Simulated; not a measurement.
# O3PbTi, PBE +U with spin-orbit coupling: a self-consistent calculation at fixed positions

Program: an electronic-structure code (development build), plane waves with its own PAW datasets. The cell is strained, with displaced atoms. It was generated, and needn't be a real material.

## Input

Lengths are in Å, energies in eV and positions fractional. Keys for the starting density, mixing and convergence are left out.

```yaml
crystal:
  lattice:
    - [3.93423972, -0.001709, 0.00136373]
    - [-0.001709, 4.0341424, 0.01130097]
    - [0.00144439, 0.01196937, 4.21231908]
  atoms:
    - { symbol: O, position: [0.50803393, 0.01141877, 0.61656815] }
    - { symbol: O, position: [0.02518661, 0.49653924, 0.60541127] }
    - { symbol: O, position: [0.5007929, 0.49367348, 0.1143042] }
    - { symbol: Pb, position: [9.913e-05, 0.01241019, 0.01061918] }
    - { symbol: Ti, position: [0.50861744, 0.50949436, 0.53149521], spin: 1, spin_axis: [0.00034, 0.00284, 1.0] }
kpoints:
  mp_grid: { grid: [5, 5, 4], shift: [0.5, 0.5, 0.0] }
magnetization:
  noncollinear: true
  spin_orbit: true
scf:
  occupations: { method: gaussian, width: 0.0329 }
hamiltonian:
  pseudopotentials: { kind: paw_fr }
  xc: pbe
  hubbard:
    projectors: all-electron-ortho-atomic
    sites: [{ species: Ti, l: d, u_eff: 5.07 }]
basis:
  ecutwfc: 420
```

## Result

- Free energy: -16146.5239 eV per cell, -3229.3048 eV per atom (its zero depends on the PAW datasets)
- Energy extrapolated to zero smearing: -16146.5239 eV per cell
- Valence electrons: 44
- k-points at the start of the run: 100
- Spin: spinor wavefunctions, with every site's spin moment under 0.01 μB

Electrons near each atom are the smooth valence density's integral over a sphere (radii in Å: O 0.95, Pb 1.40, Ti 1.40). The spheres may overlap, only waves up to 11 Å⁻¹ are summed, and the values aren't ionic charges.

| Atom | Electrons |
|---|---|
| O 1 | 5.67 |
| O 2 | 5.70 |
| O 3 | 5.71 |
| Pb 4 | 11.80 |
| Ti 5 | 11.74 |

Eigenvalues of the Hubbard occupation matrices (spin and orbital together):

- Ti 5 3d: 0.13 0.13 0.18 0.18 0.18 0.18 0.27 0.27 0.29 0.29

Long-wave Fourier components of the smooth valence density, as the integral over the cell of the density times exp(-iG·r), in electrons:

| h k l | d, Å | Re | Im |
|---|---|---|---|
| 0 0 1 | 4.212 | -3.00 | 4.32 |
| 0 1 0 | 4.034 | -4.28 | -0.92 |
| 1 0 0 | 3.934 | -4.29 | -0.09 |
| 0 1 1 | 2.922 | 10.9 | 0.54 |
| 0 1 -1 | 2.905 | 10.8 | -2.08 |
| 1 0 1 | 2.876 | 10.6 | 0.85 |
| 1 0 -1 | 2.874 | 10.1 | -0.78 |
| 1 -1 0 | 2.818 | 9.40 | 1.07 |
| 1 1 0 | 2.815 | 9.35 | -0.02 |
| 1 -1 -1 | 2.346 | 8.73 | 6.24 |
| 1 1 1 | 2.345 | 7.88 | -6.88 |
| 1 -1 1 | 2.338 | 7.79 | -6.62 |
| 1 1 -1 | 2.336 | 8.70 | 5.98 |
| 0 0 2 | 2.106 | 10.8 | -12.2 |

This state isn't known to be the ground state.
